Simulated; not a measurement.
# Ca3Li3Pb3, PBE: a self-consistent calculation at fixed positions

Program: an electronic-structure code (development build), plane waves with its own PAW datasets. The cell is strained, with displaced atoms. It was generated, and needn't be a real material.

## Input

Lengths are in Å, energies in eV and positions fractional. Keys for the starting density, mixing and convergence are left out.

```yaml
crystal:
  lattice:
    - [2.517946, 4.387354, 0.106086]
    - [-2.497794, 4.375719, 0.060951]
    - [0.100553, 0.214852, 10.89439]
  atoms:
    - { symbol: Ca, position: [0.994764, 0.014337, 0.331555] }
    - { symbol: Ca, position: [0.966757, 0.037028, 0.66724] }
    - { symbol: Ca, position: [0.0146, 0.008521, 0.00605] }
    - { symbol: Li, position: [0.686052, 0.664138, 0.206254] }
    - { symbol: Li, position: [0.681733, 0.678467, 0.7975] }
    - { symbol: Li, position: [0.34774, 0.323304, 0.483842] }
    - { symbol: Pb, position: [0.336214, 0.308958, 0.155522] }
    - { symbol: Pb, position: [0.351228, 0.302145, 0.851657] }
    - { symbol: Pb, position: [0.66587, 0.67698, 0.495005] }
kpoints:
  mp_grid: { grid: [4, 4, 2], shift: [0.0, 0.5, 0.5] }
magnetization:
  spin_polarized: false
scf:
  occupations: { method: gaussian, width: 0.0238 }
  lower_state_search: "off"
hamiltonian:
  pseudopotentials: { kind: paw }
  xc: pbe
basis:
  ecutwfc: 420
```

## Result

- Free energy: -41787.9527 eV per cell, -4643.1059 eV per atom (its zero depends on the PAW datasets)
- Energy extrapolated to zero smearing: -41787.9515 eV per cell
- Valence electrons: 81
- k-points at the start of the run: 16
- Spin: not polarised

Electrons near each atom are the smooth valence density's integral over a sphere (radii in Å: Ca 1.40, Li 1.40, Pb 1.40). The spheres may overlap, only waves up to 11 Å⁻¹ are summed, and the values aren't ionic charges.

| Atom | Electrons |
|---|---|
| Ca 1 | 8.41 |
| Ca 2 | 8.38 |
| Ca 3 | 8.41 |
| Li 4 | 2.64 |
| Li 5 | 2.62 |
| Li 6 | 2.61 |
| Pb 7 | 12.13 |
| Pb 8 | 12.11 |
| Pb 9 | 12.14 |

Long-wave Fourier components of the smooth valence density, as its integral over the cell times exp(-iG·r), in electrons:

| h k l | d, Å | Re | Im |
|---|---|---|---|
| 0 0 1 | 10.887 | 0.95 | -1.47 |
| 0 0 2 | 5.444 | 1.88 | 0.99 |
| 1 1 0 | 4.379 | -0.08 | 4.68 |
| 1 0 0 | 4.360 | 1.77 | -4.71 |
| 0 1 0 | 4.344 | 6.67 | -10.7 |
| 1 1 1 | 4.118 | -1.42 | 14.2 |
| 1 0 1 | 4.097 | -2.02 | -17.2 |
| 0 1 1 | 4.040 | 1.76 | -15.2 |
| 0 1 -1 | 4.030 | 0.35 | -15.9 |
| 1 1 -1 | 4.009 | -0.52 | 13.2 |
| 1 0 -1 | 3.999 | 1.13 | -15.5 |
| 0 0 3 | 3.629 | -12.2 | -0.75 |
| 1 1 2 | 3.478 | -0.69 | -9.02 |
| 1 0 2 | 3.462 | -0.61 | 4.48 |

This state isn't known to be the ground state.
